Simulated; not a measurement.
# Zn6Nd2Ge3, r2SCAN: a self-consistent calculation at fixed positions

Program: an electronic-structure code (development build), plane waves with its own PAW datasets. The cell is a slab in vacuum. It was generated, and needn't be a real material.

## Input

Lengths are in Å, energies in eV and positions fractional. Keys for the starting density, mixing and convergence are left out.

```yaml
crystal:
  lattice:
    - [8.808125, 0.0, 0.0]
    - [1.702678, -8.549693, 0.0]
    - [0.0, 0.0, 15.489569]
  atoms:
    - { symbol: Zn, position: [0.977363, 0.221705, 0.143292] }
    - { symbol: Zn, position: [0.747161, 0.245196, 0.038841] }
    - { symbol: Zn, position: [0.774962, 0.008764, 0.14232] }
    - { symbol: Nd, position: [0.172917, 0.500728, 0.101533] }
    - { symbol: Nd, position: [0.517821, 0.821006, 0.104561] }
    - { symbol: Ge, position: [0.239704, 0.140297, 0.08614] }
    - { symbol: Ge, position: [0.535285, 0.443422, 0.061363] }
    - { symbol: Ge, position: [0.840345, 0.758772, 0.084296] }
    - { symbol: Zn, position: [0.513231, 0.22589, 0.163857] }
    - { symbol: Zn, position: [0.118739, 0.906555, 0.121172] }
    - { symbol: Zn, position: [0.77965, 0.524279, 0.155528] }
kpoints:
  mp_grid: { grid: [2, 2, 1], shift: [0.0, 0.0, 0.0] }
magnetization:
  spin_polarized: false
scf:
  occupations: { method: fermi_dirac, width: 0.0119 }
  lower_state_search: standard
hamiltonian:
  pseudopotentials: { kind: paw }
  xc: r2scan
basis:
  ecutwfc: 500
```

## Result

- Free energy: -47541.4487 eV per cell, -4321.9499 eV per atom (its zero depends on the PAW datasets)
- Energy extrapolated to zero smearing: -47541.4275 eV per cell
- Valence electrons: 142
- k-points at the start of the run: 4
- Spin: not polarised

Electrons near each atom are the smooth valence density's integral over a sphere (radii in Å: Zn 1.40, Nd 1.40, Ge 1.40). The spheres may overlap, only waves up to 11 Å⁻¹ are summed, and the values aren't ionic charges.

| Atom | Electrons |
|---|---|
| Zn 1 | 11.15 |
| Zn 2 | 11.19 |
| Zn 3 | 11.26 |
| Nd 4 | 11.42 |
| Nd 5 | 11.47 |
| Ge 6 | 12.83 |
| Ge 7 | 12.91 |
| Ge 8 | 12.97 |
| Zn 9 | 11.02 |
| Zn 10 | 11.02 |
| Zn 11 | 11.07 |

Long-wave Fourier components of the smooth valence density, as its integral over the cell times exp(-iG·r), in electrons:

| h k l | d, Å | Re | Im |
|---|---|---|---|
| 0 0 1 | 15.490 | 105 | -84.8 |
| 1 0 0 | 8.639 | 0.53 | 20.0 |
| 0 1 0 | 8.550 | 3.45 | -16.9 |
| 0 0 2 | 7.745 | 24.6 | -114 |
| 1 0 1 | 7.545 | 10.9 | 10.3 |
| 1 0 -1 | 7.545 | -12.6 | 16.6 |
| 0 1 1 | 7.485 | -8.51 | -16.6 |
| 0 1 -1 | 7.485 | 10.2 | -6.15 |
| 1 1 0 | 6.774 | 4.63 | 0.51 |
| 1 1 1 | 6.207 | 5.34 | 1.51 |
| 1 1 -1 | 6.207 | 5.47 | -0.92 |
| 1 0 2 | 5.767 | 7.45 | -3.72 |
| 1 0 -2 | 5.767 | -16.9 | 5.40 |
| 0 1 2 | 5.740 | -14.1 | -7.71 |

This state isn't known to be the ground state.
